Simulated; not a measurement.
# Rh4Bi4, PBEsol: a self-consistent calculation at fixed positions

Program: an electronic-structure code (development build), plane waves with its own PAW datasets. The cell matches entry 9008914 of the Crystallography Open Database, at 1.017 times its volume per atom.

## Input

Lengths are in Å, energies in eV and positions fractional. Keys for the starting density, mixing and convergence are left out.

```yaml
crystal:
  lattice:
    - [4.11706624, 0.0, 5.69490623]
    - [-2.05853312, 3.56548596, 0.0]
    - [4.11706624, 0.0, -5.69490623]
  atoms:
    - { symbol: Rh, position: [0.0, 0.0, 0.0] }
    - { symbol: Rh, position: [0.5, 0.0, 0.5] }
    - { symbol: Rh, position: [0.25, 0.0, 0.75] }
    - { symbol: Rh, position: [0.75, 0.0, 0.25] }
    - { symbol: Bi, position: [0.291665, 0.66667, 0.041665] }
    - { symbol: Bi, position: [0.791665, 0.66667, 0.541665] }
    - { symbol: Bi, position: [0.20833, 0.33333, 0.45833] }
    - { symbol: Bi, position: [0.70833, 0.33333, 0.95833] }
kpoints:
  mp_grid: { grid: [3, 5, 3], shift: [0.5, 0.0, 0.5] }
magnetization:
  spin_polarized: true
scf:
  occupations: { method: cold, width: 0.13 }
hamiltonian:
  pseudopotentials: { kind: paw }
  xc: pbesol
basis:
  ecutwfc: 420
```

## Result

- Free energy: -74324.2820 eV per cell, -9290.5353 eV per atom (its zero depends on the PAW datasets)
- Energy extrapolated to zero smearing: -74324.2767 eV per cell
- Valence electrons: 128
- k-points at the start of the run: 16
- Spin: collinear, with every site's spin moment under 0.01 μB

Electrons near each atom are the smooth valence density's integral over a sphere (radii in Å: Rh 1.40, Bi 1.40). The spheres may overlap, only waves up to 11 Å⁻¹ are summed, and the values aren't ionic charges.

| Atom | Electrons |
|---|---|
| Rh 1 | 16.36 |
| Rh 2 | 16.36 |
| Rh 3 | 16.36 |
| Rh 4 | 16.36 |
| Bi 5 | 12.95 |
| Bi 6 | 12.95 |
| Bi 7 | 12.95 |
| Bi 8 | 12.95 |

Long-wave Fourier components of the smooth valence density, as its integral over the cell times exp(-iG·r), in electrons:

| h k l | d, Å | Re | Im |
|---|---|---|---|
| 0 1 0 | 3.566 | 30.1 | 0.00 |
| 1 -1 1 | 3.566 | 30.1 | 0.00 |
| 1 0 1 | 3.566 | 30.1 | 0.00 |
| 1 1 -1 | 3.022 | 27.4 | 0.00 |
| 0 1 -2 | 3.022 | -27.4 | 0.00 |
| 1 -1 -1 | 3.022 | -27.4 | 0.00 |
| 2 -1 0 | 3.022 | 27.4 | 0.00 |
| 0 0 2 | 3.022 | 27.4 | 0.00 |
| 2 0 0 | 3.022 | -27.4 | 0.00 |
| 2 0 -2 | 2.848 | 11.4 | 0.00 |
| 3 -1 -1 | 2.225 | 41.7 | 0.00 |
| 1 1 -3 | 2.225 | 41.7 | 0.00 |
| 2 1 -2 | 2.225 | 41.7 | 0.00 |
| 2 -1 -2 | 2.225 | 41.7 | 0.00 |

This state isn't known to be the ground state.
